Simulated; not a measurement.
# Ga2CdSe4, PBE: a self-consistent calculation at fixed positions

Program: an electronic-structure code (development build), plane waves with its own PAW datasets. The cell is a known structure type with other elements put in, at an estimated volume. It was generated, and needn't be a real material.

## Input

Lengths are in Å, energies in eV and positions fractional. Keys for the starting density, mixing and convergence are left out.

```yaml
crystal:
  lattice:
    - [0.0, 5.788277, 0.0]
    - [5.788277, 0.0, 0.0]
    - [2.894139, 2.894139, -5.228758]
  atoms:
    - { symbol: Ga, position: [0.5, 0.5, 0.0] }
    - { symbol: Ga, position: [0.75, 0.25, 0.5] }
    - { symbol: Cd, position: [0.0, 0.0, 0.0] }
    - { symbol: Se, position: [0.4, 0.41, 0.72] }
    - { symbol: Se, position: [0.59, 0.12, 0.28] }
    - { symbol: Se, position: [0.88, 0.87, 0.72] }
    - { symbol: Se, position: [0.13, 0.6, 0.28] }
kpoints:
  mp_grid: { grid: [4, 4, 4], shift: [0.0, 0.0, 0.5] }
magnetization:
  spin_polarized: false
scf:
  occupations: { method: fermi_dirac }
  lower_state_search: "off"
hamiltonian:
  pseudopotentials: { kind: paw }
  xc: pbe
basis:
  ecutwfc: 420
```

## Result

- Free energy: -37701.0177 eV per cell, -5385.8597 eV per atom (its zero depends on the PAW datasets)
- Energy extrapolated to zero smearing: -37701.0177 eV per cell
- Valence electrons: 110
- k-points at the start of the run: 12
- Spin: not polarised

Electrons near each atom are the smooth valence density's integral over a sphere (radii in Å: Ga 1.40, Cd 1.40, Se 1.40). The spheres may overlap, only waves up to 11 Å⁻¹ are summed, and the values aren't ionic charges.

| Atom | Electrons |
|---|---|
| Ga 1 | 12.17 |
| Ga 2 | 12.24 |
| Cd 3 | 18.79 |
| Se 4 | 15.11 |
| Se 5 | 15.11 |
| Se 6 | 15.11 |
| Se 7 | 15.11 |

Long-wave Fourier components of the smooth valence density, as its integral over the cell times exp(-iG·r), in electrons:

| h k l | d, Å | Re | Im |
|---|---|---|---|
| 0 0 1 | 5.229 | 6.76 | 0.00 |
| 0 1 0 | 5.064 | 2.65 | -9.72 |
| 0 1 1 | 5.064 | 2.65 | 9.72 |
| 1 0 0 | 5.064 | 2.65 | 9.72 |
| 1 0 1 | 5.064 | 2.65 | -9.72 |
| 1 1 1 | 4.093 | 16.1 | 0.00 |
| 1 -1 0 | 4.093 | 16.1 | 0.00 |
| 1 1 0 | 3.223 | 32.8 | 44.4 |
| 1 1 2 | 3.223 | 32.8 | -44.4 |
| 1 -1 1 | 3.223 | 32.8 | 44.4 |
| 1 -1 -1 | 3.223 | 32.8 | -44.4 |
| 0 1 2 | 2.986 | 8.01 | -9.53 |
| 0 1 -1 | 2.986 | 8.01 | 9.53 |
| 1 0 2 | 2.986 | 8.01 | 9.53 |

This state isn't known to be the ground state.
